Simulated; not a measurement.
# Al2P2O8Au, r2SCAN: a self-consistent calculation at fixed positions

Program: an electronic-structure code (development build), plane waves with its own PAW datasets. The cell is a crystal's, with a point defect. It was generated, and needn't be a real material.

## Input

Lengths are in Å, energies in eV and positions fractional. Keys for the starting density, mixing and convergence are left out.

```yaml
crystal:
  lattice:
    - [5.343289, 0.003606, 0.00458]
    - [-2.635486, 4.640183, 0.004093]
    - [0.007484, 0.011957, 8.724774]
  atoms:
    - { symbol: Al, position: [0.362124, 0.672559, 0.048373] }
    - { symbol: Al, position: [0.669652, 0.373298, 0.571916] }
    - { symbol: P, position: [0.313021, 0.669688, 0.438335] }
    - { symbol: P, position: [0.694949, 0.297967, 0.934137] }
    - { symbol: O, position: [0.324958, 0.622938, 0.28335] }
    - { symbol: O, position: [0.664945, 0.365038, 0.784803] }
    - { symbol: O, position: [0.566334, 0.974388, 0.990559] }
    - { symbol: O, position: [0.479292, 0.075334, 0.473849] }
    - { symbol: O, position: [0.990504, 0.427505, 0.97122] }
    - { symbol: O, position: [0.985354, 0.529606, 0.496998] }
    - { symbol: O, position: [0.549141, 0.406949, 0.025446] }
    - { symbol: O, position: [0.43676, 0.554071, 0.518529] }
    - { symbol: Au, position: [0.109076, 0.979572, 0.790791] }
kpoints:
  mp_grid: { grid: [4, 4, 2], shift: [0.5, 0.5, 0.5] }
magnetization:
  spin_polarized: false
scf:
  occupations: { method: fermi_dirac }
  lower_state_search: "off"
hamiltonian:
  pseudopotentials: { kind: paw }
  xc: r2scan
basis:
  ecutwfc: 500
```

## Result

- Free energy: -20313.0775 eV per cell, -1562.5444 eV per atom (its zero depends on the PAW datasets)
- Energy extrapolated to zero smearing: -20313.0393 eV per cell
- Valence electrons: 83
- k-points at the start of the run: 16
- Spin: not polarised

Electrons near each atom are the smooth valence density's integral over a sphere (radii in Å: Al 1.40, P 1.39, O 0.95, Au 1.40). The spheres may overlap, only waves up to 11 Å⁻¹ are summed, and the values aren't ionic charges.

| Atom | Electrons |
|---|---|
| Al 1 | 3.71 |
| Al 2 | 4.50 |
| P 3 | 10.43 |
| P 4 | 11.81 |
| O 5 | 6.10 |
| O 6 | 6.16 |
| O 7 | 6.08 |
| O 8 | 5.78 |
| O 9 | 6.11 |
| O 10 | 6.01 |
| O 11 | 6.07 |
| O 12 | 6.23 |
| Au 13 | 17.66 |

Long-wave Fourier components of the smooth valence density, as its integral over the cell times exp(-iG·r), in electrons:

| h k l | d, Å | Re | Im |
|---|---|---|---|
| 0 0 1 | 8.725 | 4.48 | 17.7 |
| 1 0 0 | 4.648 | -6.48 | -7.79 |
| 0 1 0 | 4.642 | -5.46 | -2.71 |
| 1 -1 0 | 4.614 | -9.37 | -10.9 |
| 0 0 2 | 4.362 | 13.6 | 15.8 |
| 1 0 1 | 4.107 | 0.72 | 21.0 |
| 0 1 1 | 4.103 | 13.1 | 4.70 |
| 1 0 -1 | 4.097 | 5.00 | -3.68 |
| 0 1 -1 | 4.093 | -1.18 | -21.6 |
| 1 -1 1 | 4.079 | 21.5 | 4.29 |
| 1 -1 -1 | 4.079 | -18.1 | -13.6 |
| 1 0 2 | 3.185 | -9.83 | 13.2 |
| 0 1 2 | 3.183 | -13.8 | 0.74 |
| 1 0 -2 | 3.176 | -17.3 | 4.08 |

This state isn't known to be the ground state.
